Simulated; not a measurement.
# NbF6Li2, PBE: a self-consistent calculation at fixed positions

Program: an electronic-structure code (development build), plane waves with its own PAW datasets. The cell is strained, with displaced atoms. It was generated, and needn't be a real material.

## Input

Lengths are in Å, energies in eV and positions fractional. Keys for the starting density, mixing and convergence are left out.

```yaml
crystal:
  lattice:
    - [2.433837, 4.41603, 0.02084]
    - [-2.429149, 4.413324, 0.097079]
    - [-0.070921, 0.063332, 4.44477]
  atoms:
    - { symbol: Nb, position: [0.961287, 0.039779, 0.026158] }
    - { symbol: F, position: [0.310332, 0.70195, 0.246923] }
    - { symbol: F, position: [0.004436, 0.331258, 0.233144] }
    - { symbol: F, position: [0.67794, 0.004862, 0.277507] }
    - { symbol: F, position: [0.973227, 0.672642, 0.737079] }
    - { symbol: F, position: [0.64598, 0.316568, 0.747438] }
    - { symbol: F, position: [0.268654, 0.008065, 0.730023] }
    - { symbol: Li, position: [0.398271, 0.325602, 0.526936] }
    - { symbol: Li, position: [0.67286, 0.701539, 0.470606] }
kpoints:
  mp_grid: { grid: [4, 4, 4], shift: [0.5, 0.0, 0.5] }
magnetization:
  spin_polarized: false
scf:
  occupations: { method: cold, width: 0.0618 }
  lower_state_search: "off"
hamiltonian:
  pseudopotentials: { kind: paw }
  xc: pbe
basis:
  ecutwfc: 420
```

## Result

- Free energy: -9820.2802 eV per cell, -1091.1422 eV per atom (its zero depends on the PAW datasets)
- Energy extrapolated to zero smearing: -9820.2736 eV per cell
- Valence electrons: 61
- k-points at the start of the run: 32
- Spin: not polarised

Electrons near each atom are the smooth valence density's integral over a sphere (radii in Å: Nb 1.40, F 0.96, Li 1.40). The spheres may overlap, only waves up to 11 Å⁻¹ are summed, and the values aren't ionic charges.

| Atom | Electrons |
|---|---|
| Nb 1 | 12.29 |
| F 2 | 6.78 |
| F 3 | 6.78 |
| F 4 | 6.83 |
| F 5 | 6.72 |
| F 6 | 6.84 |
| F 7 | 6.75 |
| Li 8 | 4.68 |
| Li 9 | 3.96 |

Long-wave Fourier components of the smooth valence density, as its integral over the cell times exp(-iG·r), in electrons:

| h k l | d, Å | Re | Im |
|---|---|---|---|
| 0 0 1 | 4.442 | 2.90 | -1.31 |
| 1 1 0 | 4.413 | 8.77 | 0.69 |
| 1 0 0 | 4.261 | 8.73 | 2.14 |
| 0 1 0 | 4.255 | 8.99 | -2.13 |
| 1 1 1 | 3.175 | 8.02 | -2.05 |
| 0 1 1 | 3.138 | 7.35 | -4.13 |
| 1 0 -1 | 3.097 | 9.04 | 1.43 |
| 1 1 -1 | 3.088 | 9.90 | -1.35 |
| 1 0 1 | 3.053 | 10.0 | -0.12 |
| 0 1 -1 | 3.012 | 4.99 | -0.83 |
| 2 1 0 | 2.519 | -12.0 | -4.96 |
| 1 2 0 | 2.515 | -1.04 | -3.26 |
| 1 -1 0 | 2.431 | -4.59 | -0.03 |
| 1 2 1 | 2.227 | 26.6 | 1.36 |

This state isn't known to be the ground state.
